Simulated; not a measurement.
# Sc2, PBE0: a self-consistent calculation at fixed positions

Program: an electronic-structure code (development build), plane waves with its own PAW datasets. The cell is a known structure type with other elements put in, then strained and with its atoms displaced. It was generated, and needn't be a real material.

## Input

Lengths are in Å, energies in eV and positions fractional. Keys for the starting density, mixing and convergence are left out.

```yaml
crystal:
  lattice:
    - [-2.950145, -0.039854, -0.044396]
    - [1.546487, 0.110163, 4.872211]
    - [1.511462, 2.762415, 0.073419]
  atoms:
    - { symbol: Sc, position: [0.001462, 0.985391, 0.045142] }
    - { symbol: Sc, position: [0.270525, 0.471113, 0.465751] }
kpoints:
  mp_grid: { grid: [5, 2, 4], shift: [0, 0, 0] }
magnetization:
  spin_polarized: false
scf:
  occupations: { method: gaussian, width: 0.0314 }
hamiltonian:
  pseudopotentials: { kind: paw }
  xc: pbe0
basis:
  ecutwfc: 420
```

## Result

The hybrid ran on the mesh above. Its free energy and density were then corrected to a 7×4×7 mesh, by adding the change that a PBE run showed between the two meshes.

- Free energy: -4271.5030 eV per cell, -2135.7515 eV per atom (its zero depends on the PAW datasets)
- Valence electrons: 22
- k-points at the start of the run: 22
- Spin: not polarised

Electrons near each atom are the smooth valence density's integral over a sphere (radii in Å: Sc 1.40). The spheres may overlap, only waves up to 11 Å⁻¹ are summed, and the values aren't ionic charges.

| Atom | Electrons |
|---|---|
| Sc 1 | 9.72 |
| Sc 2 | 9.72 |

Long-wave Fourier components of the smooth valence density, as its integral over the cell times exp(-iG·r), in electrons:

| h k l | d, Å | Re | Im |
|---|---|---|---|
| 0 1 0 | 4.846 | 0.11 | -0.77 |
| 0 0 1 | 2.740 | -0.10 | -2.82 |
| 1 -1 -1 | 2.562 | 2.59 | -3.68 |
| 1 0 -1 | 2.506 | 6.81 | 6.34 |
| 1 -1 0 | 2.488 | 6.81 | 4.46 |
| 1 0 0 | 2.478 | 4.47 | -5.13 |
| 0 1 1 | 2.424 | 9.64 | 0.99 |
| 0 2 0 | 2.423 | 9.77 | 2.74 |
| 0 1 -1 | 2.349 | 9.46 | 1.63 |
| 1 -2 -1 | 2.082 | 7.17 | 3.71 |
| 1 -2 0 | 2.019 | 2.16 | -4.56 |
| 1 1 0 | 2.003 | 3.95 | 4.53 |
| 1 1 -1 | 1.995 | 3.24 | -2.64 |
| 0 2 1 | 1.849 | 0.59 | -2.41 |

This state isn't known to be the ground state.
